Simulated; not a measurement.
# Cl8SbI3, r2SCAN: a self-consistent calculation at fixed positions

Program: an electronic-structure code (development build), plane waves with its own PAW datasets. The cell is a slab in vacuum. It was generated, and needn't be a real material.

## Input

Lengths are in Å, energies in eV and positions fractional. Keys for the starting density, mixing and convergence are left out.

```yaml
crystal:
  lattice:
    - [6.821428, 0.0, 0.0]
    - [1.062903, 6.792974, 0.0]
    - [0.0, 0.0, 22.60499679]
  atoms:
    - { symbol: Cl, position: [0.570594, 0.253527, 0.53479266] }
    - { symbol: Cl, position: [0.577937, 0.76803, 0.58674841] }
    - { symbol: Cl, position: [0.858502, 0.22868, 0.39461895] }
    - { symbol: Cl, position: [0.176208, 0.775829, 0.39163726] }
    - { symbol: Cl, position: [0.732435, 0.706292, 0.37602306] }
    - { symbol: Cl, position: [0.301963, 0.298926, 0.41722885] }
    - { symbol: Sb, position: [0.041738, 0.491702, 0.39196216] }
    - { symbol: I, position: [0.085301, 0.988475, 0.55101406] }
    - { symbol: I, position: [0.768427, 0.248549, 0.61601825] }
    - { symbol: I, position: [0.41645, 0.765812, 0.50387328] }
    - { symbol: Cl, position: [0.204484, 0.478161, 0.62397694] }
    - { symbol: Cl, position: [0.946798, 0.526847, 0.4879584] }
kpoints:
  mp_grid: { grid: [3, 3, 1], shift: [0.0, 0.0, 0.0] }
magnetization:
  spin_polarized: false
scf:
  occupations: { method: fermi_dirac }
  lower_state_search: "off"
hamiltonian:
  pseudopotentials: { kind: paw }
  xc: r2scan
efield:
  axis: 3
  dipole_correction: true
  amplitude: 0.291
basis:
  ecutwfc: 500
```

## Result

- Free energy: -37753.2312 eV per cell, -3146.1026 eV per atom (its zero depends on the PAW datasets)
- Energy extrapolated to zero smearing: -37753.1040 eV per cell
- Valence electrons: 122
- k-points at the start of the run: 5
- Spin: not polarised

Electrons near each atom are the smooth valence density's integral over a sphere (radii in Å: Cl 1.28, Sb 1.40, I 1.40). The spheres may overlap, only waves up to 11 Å⁻¹ are summed, and the values aren't ionic charges.

| Atom | Electrons |
|---|---|
| Cl 1 | 6.21 |
| Cl 2 | 6.30 |
| Cl 3 | 6.23 |
| Cl 4 | 6.27 |
| Cl 5 | 6.21 |
| Cl 6 | 6.38 |
| Sb 7 | 13.53 |
| I 8 | 15.00 |
| I 9 | 15.00 |
| I 10 | 15.12 |
| Cl 11 | 6.05 |
| Cl 12 | 6.32 |

Long-wave Fourier components of the smooth valence density, as the integral over the cell of the density times exp(-iG·r), in electrons:

| h k l | d, Å | Re | Im |
|---|---|---|---|
| 0 0 1 | 22.605 | -103 | 0.04 |
| 0 0 2 | 11.303 | 56.3 | -1.63 |
| 0 0 3 | 7.535 | -5.77 | 5.37 |
| 0 1 0 | 6.793 | -9.77 | 0.55 |
| 1 0 0 | 6.739 | 15.0 | -2.57 |
| 0 1 1 | 6.506 | 14.5 | 7.30 |
| 0 1 -1 | 6.506 | -3.29 | -13.0 |
| 1 0 1 | 6.458 | -16.2 | -3.95 |
| 1 0 -1 | 6.458 | -4.72 | 13.3 |
| 0 1 2 | 5.822 | -7.26 | -9.18 |
| 0 1 -2 | 5.822 | 15.6 | 26.4 |
| 1 0 2 | 5.788 | 8.66 | 3.52 |
| 1 0 -2 | 5.788 | -9.86 | -22.4 |
| 0 0 4 | 5.651 | -25.8 | -10.6 |

This state isn't known to be the ground state.
